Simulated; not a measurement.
# Ni4Sb8, a composed functional: a self-consistent calculation at fixed positions

Program: an electronic-structure code (development build), plane waves with its own PAW datasets. The cell is a known structure type with other elements put in, at an estimated volume. It was generated, and needn't be a real material.

## Input

Lengths are in Å, energies in eV and positions fractional. Keys for the starting density, mixing and convergence are left out.

```yaml
crystal:
  lattice:
    - [6.340019, 0.0, 0.0]
    - [0.0, 6.340019, 0.0]
    - [0.0, 0.0, 6.340019]
  atoms:
    - { symbol: Ni, position: [0.0, 0.0, 0.0] }
    - { symbol: Ni, position: [0.5, 0.0, 0.5] }
    - { symbol: Ni, position: [0.5, 0.5, 0.0] }
    - { symbol: Ni, position: [0.0, 0.5, 0.5] }
    - { symbol: Sb, position: [0.383, 0.383, 0.383] }
    - { symbol: Sb, position: [0.117, 0.617, 0.883] }
    - { symbol: Sb, position: [0.883, 0.117, 0.617] }
    - { symbol: Sb, position: [0.617, 0.883, 0.117] }
    - { symbol: Sb, position: [0.617, 0.617, 0.617] }
    - { symbol: Sb, position: [0.883, 0.383, 0.117] }
    - { symbol: Sb, position: [0.117, 0.883, 0.383] }
    - { symbol: Sb, position: [0.383, 0.117, 0.883] }
kpoints:
  mp_grid: { grid: [3, 3, 3], shift: [0.0, 0.0, 0.0] }
magnetization:
  spin_polarized: false
scf:
  occupations: { method: fermi_dirac }
  lower_state_search: "off"
hamiltonian:
  pseudopotentials: { kind: paw }
  xc: { exchange: r2scan, correlation: pbe }
basis:
  ecutwfc: 500
```

## Result

- Free energy: -75368.9095 eV per cell, -6280.7425 eV per atom (its zero depends on the PAW datasets)
- Energy extrapolated to zero smearing: -75368.8328 eV per cell
- Valence electrons: 192
- k-points at the start of the run: 4
- Spin: not polarised

Electrons near each atom are the smooth valence density's integral over a sphere (radii in Å: Ni 1.38, Sb 1.40). The spheres may overlap, only waves up to 11 Å⁻¹ are summed, and the values aren't ionic charges.

| Atom | Electrons |
|---|---|
| Ni 1 | 17.73 |
| Ni 2 | 17.73 |
| Ni 3 | 17.73 |
| Ni 4 | 17.73 |
| Sb 5 | 13.20 |
| Sb 6 | 13.20 |
| Sb 7 | 13.20 |
| Sb 8 | 13.20 |
| Sb 9 | 13.20 |
| Sb 10 | 13.20 |
| Sb 11 | 13.20 |
| Sb 12 | 13.20 |

Long-wave Fourier components of the smooth valence density, as the integral over the cell of the density times exp(-iG·r), in electrons:

| h k l | d, Å | Re | Im |
|---|---|---|---|
| 1 1 1 | 3.660 | 25.9 | 0.00 |
| 1 1 -1 | 3.660 | 25.9 | 0.00 |
| 1 -1 1 | 3.660 | 25.9 | 0.00 |
| 1 -1 -1 | 3.660 | 25.9 | 0.00 |
| 0 0 2 | 3.170 | 63.5 | 0.00 |
| 0 2 0 | 3.170 | 63.5 | 0.00 |
| 2 0 0 | 3.170 | 63.5 | 0.00 |
| 0 2 1 | 2.835 | 45.0 | 0.00 |
| 0 2 -1 | 2.835 | -45.0 | 0.00 |
| 1 0 2 | 2.835 | 45.0 | 0.00 |
| 1 0 -2 | 2.835 | -45.0 | 0.00 |
| 2 1 0 | 2.835 | 45.0 | 0.00 |
| 2 -1 0 | 2.835 | -45.0 | 0.00 |
| 1 1 2 | 2.588 | -30.7 | 0.00 |

This state isn't known to be the ground state. Spin polarisation was switched off, and a magnetic state may lie much lower.
